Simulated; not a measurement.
# ZrN, a composed functional: a self-consistent calculation at fixed positions

Program: an electronic-structure code (development build), plane waves with its own PAW datasets. The cell matches entry 1011361 of the Crystallography Open Database, at 0.987 times its volume per atom.

## Input

Lengths are in Å, energies in eV and positions fractional. Keys for the starting density, mixing and convergence are left out.

```yaml
crystal:
  lattice:
    - [0.0, 2.30484159, 2.30484159]
    - [2.30484159, 0.0, 2.30484159]
    - [2.30484159, 2.30484159, 0.0]
  atoms:
    - { symbol: Zr, position: [0.0, 0.0, 0.0] }
    - { symbol: "N", position: [0.5, 0.5, 0.5] }
kpoints:
  mp_grid: { grid: [7, 7, 7], shift: [0.0, 0.0, 0.0] }
magnetization:
  spin_polarized: false
scf:
  occupations: { method: fermi_dirac, width: 0.0275 }
  lower_state_search: "off"
hamiltonian:
  pseudopotentials: { kind: paw }
  xc:
    exchange: { pbe: { weight: 1.0, kappa: 1.197, mu: 0.2217 } }
    correlation: pbe
basis:
  ecutwfc: 420
```

## Result

- Free energy: -4578.3044 eV per cell, -2289.1522 eV per atom (its zero depends on the PAW datasets)
- Energy extrapolated to zero smearing: -4578.3034 eV per cell
- Valence electrons: 17
- k-points at the start of the run: 20
- Spin: not polarised

Electrons near each atom are the smooth valence density's integral over a sphere (radii in Å: Zr 1.40, N 1.02). The spheres may overlap, only waves up to 11 Å⁻¹ are summed, and the values aren't ionic charges.

| Atom | Electrons |
|---|---|
| Zr 1 | 10.31 |
| N 2 | 4.96 |

Long-wave Fourier components of the smooth valence density, as its integral over the cell times exp(-iG·r), in electrons:

| h k l | d, Å | Re | Im |
|---|---|---|---|
| 0 0 1 | 2.661 | 2.01 | 0.00 |
| 0 1 0 | 2.661 | 2.01 | 0.00 |
| 1 0 0 | 2.661 | 2.01 | 0.00 |
| 1 1 1 | 2.661 | 2.01 | 0.00 |
| 0 1 1 | 2.305 | 6.72 | 0.00 |
| 1 0 1 | 2.305 | 6.72 | 0.00 |
| 1 1 0 | 2.305 | 6.72 | 0.00 |
| 1 2 1 | 1.630 | 3.17 | 0.00 |
| 2 1 1 | 1.630 | 3.17 | 0.00 |
| 0 1 -1 | 1.630 | 3.17 | 0.00 |
| 1 0 -1 | 1.630 | 3.17 | 0.00 |
| 1 1 2 | 1.630 | 3.17 | 0.00 |
| 1 -1 0 | 1.630 | 3.17 | 0.00 |
| 0 1 2 | 1.390 | 0.25 | 0.00 |

This state isn't known to be the ground state.
